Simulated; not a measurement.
# LuEuI2, r2SCAN: a self-consistent calculation at fixed positions

Program: an electronic-structure code (development build), plane waves with its own PAW datasets. The cell is a known structure type with other elements put in, at an estimated volume. It was generated, and needn't be a real material.

## Input

Lengths are in Å, energies in eV and positions fractional. Keys for the starting density, mixing and convergence are left out.

```yaml
crystal:
  lattice:
    - [4.63128, 0.0, 0.0]
    - [-2.31564, 4.010808, 0.0]
    - [0.0, -2.673868, 7.875723]
  atoms:
    - { symbol: Lu, position: [0.5, 0.0, 0.5] }
    - { symbol: Eu, position: [0.0, 0.0, 0.0] }
    - { symbol: I, position: [0.24146, 0.48292, 0.72438] }
    - { symbol: I, position: [0.75854, 0.51708, 0.27562] }
kpoints:
  mp_grid: { grid: [5, 5, 3], shift: [0.0, 0.5, 0.0] }
magnetization:
  spin_polarized: false
scf:
  occupations: { method: fermi_dirac }
hamiltonian:
  pseudopotentials: { kind: paw }
  xc: r2scan
basis:
  ecutwfc: 500
```

## Result

- Free energy: -38574.4371 eV per cell, -9643.6093 eV per atom (its zero depends on the PAW datasets)
- Energy extrapolated to zero smearing: -38574.2918 eV per cell
- Valence electrons: 76
- k-points at the start of the run: 38 (the crystal's symmetry wasn't imposed)
- Spin: not polarised

Electrons near each atom are the smooth valence density's integral over a sphere (radii in Å: Lu 1.40, Eu 1.40, I 1.40). The spheres may overlap, only waves up to 11 Å⁻¹ are summed, and the values aren't ionic charges.

| Atom | Electrons |
|---|---|
| Lu 1 | 22.76 |
| Eu 2 | 14.77 |
| I 3 | 15.11 |
| I 4 | 15.11 |

Long-wave Fourier components of the smooth valence density, as its integral over the cell times exp(-iG·r), in electrons:

| h k l | d, Å | Re | Im |
|---|---|---|---|
| 0 0 1 | 7.876 | -12.9 | 0.00 |
| 0 1 -1 | 3.954 | -6.49 | 0.00 |
| 1 0 0 | 3.954 | -6.51 | 0.00 |
| 1 -1 0 | 3.954 | -6.50 | 0.00 |
| 0 0 2 | 3.938 | 8.09 | 0.00 |
| 0 1 0 | 3.798 | 6.95 | 0.00 |
| 1 0 -1 | 3.798 | 6.90 | 0.00 |
| 1 -1 1 | 3.798 | 6.90 | 0.00 |
| 1 0 1 | 3.318 | 49.9 | 0.00 |
| 1 -1 -1 | 3.318 | 49.9 | 0.00 |
| 0 1 -2 | 3.318 | 49.9 | 0.00 |
| 0 1 1 | 3.058 | -1.96 | 0.00 |
| 1 0 -2 | 3.058 | -1.98 | 0.00 |
| 1 -1 2 | 3.058 | -1.96 | 0.00 |

This state isn't known to be the ground state.
